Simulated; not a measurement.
# Pb2Y, HSE06: a self-consistent calculation at fixed positions

Program: an electronic-structure code (development build), plane waves with its own PAW datasets. The cell is a crystal's, with a point defect. It was generated, and needn't be a real material.

## Input

Lengths are in Å, energies in eV and positions fractional. Keys for the starting density, mixing and convergence are left out.

```yaml
crystal:
  lattice:
    - [4.87013, 0.004393, 0.014166]
    - [0.004393, 4.926214, 0.03646]
    - [0.014166, 0.03646, 4.915518]
  atoms:
    - { symbol: Pb, position: [0.966683, 0.52717, 0.513963] }
    - { symbol: Pb, position: [0.468369, 0.980945, 0.505276] }
    - { symbol: "Y", position: [0.962775, 0.989676, 0.961135] }
kpoints:
  mp_grid: { grid: [2, 2, 2], shift: [0, 0, 0] }
magnetization:
  spin_polarized: false
scf:
  occupations: { method: methfessel_paxton, width: 0.0284 }
hamiltonian:
  pseudopotentials: { kind: paw }
  xc: hse06
basis:
  ecutwfc: 420
```

## Result

The hybrid ran on the mesh above. Its free energy and density were then corrected to a 4×4×4 mesh, by adding the change that a PBE run showed between the two meshes.

- Free energy: -27671.5671 eV per cell, -9223.8557 eV per atom (its zero depends on the PAW datasets)
- Valence electrons: 39
- k-points at the start of the run: 8
- Spin: not polarised

Electrons near each atom are the smooth valence density's integral over a sphere (radii in Å: Pb 1.40, Y 1.40). The spheres may overlap, only waves up to 11 Å⁻¹ are summed, and the values aren't ionic charges.

| Atom | Electrons |
|---|---|
| Pb 1 | 12.02 |
| Pb 2 | 12.01 |
| Y 3 | 8.63 |

Long-wave Fourier components of the smooth valence density, as its integral over the cell times exp(-iG·r), in electrons:

| h k l | d, Å | Re | Im |
|---|---|---|---|
| 0 1 0 | 4.926 | 7.85 | 3.66 |
| 0 0 1 | 4.915 | -14.0 | 3.22 |
| 1 0 0 | 4.870 | 7.53 | 1.91 |
| 0 1 1 | 3.505 | 5.33 | -1.08 |
| 1 0 1 | 3.470 | 5.12 | 3.12 |
| 1 1 0 | 3.466 | -11.1 | -1.24 |
| 1 -1 0 | 3.460 | -10.7 | -2.89 |
| 0 1 -1 | 3.454 | 5.84 | -3.07 |
| 1 0 -1 | 3.450 | 5.96 | -0.65 |
| 1 1 1 | 2.852 | 18.0 | 4.15 |
| 1 -1 -1 | 2.838 | 18.0 | 3.58 |
| 1 -1 1 | 2.821 | 18.1 | 4.25 |
| 1 1 -1 | 2.813 | 18.2 | 3.55 |
| 0 2 0 | 2.463 | 15.4 | 0.01 |

This state isn't known to be the ground state.
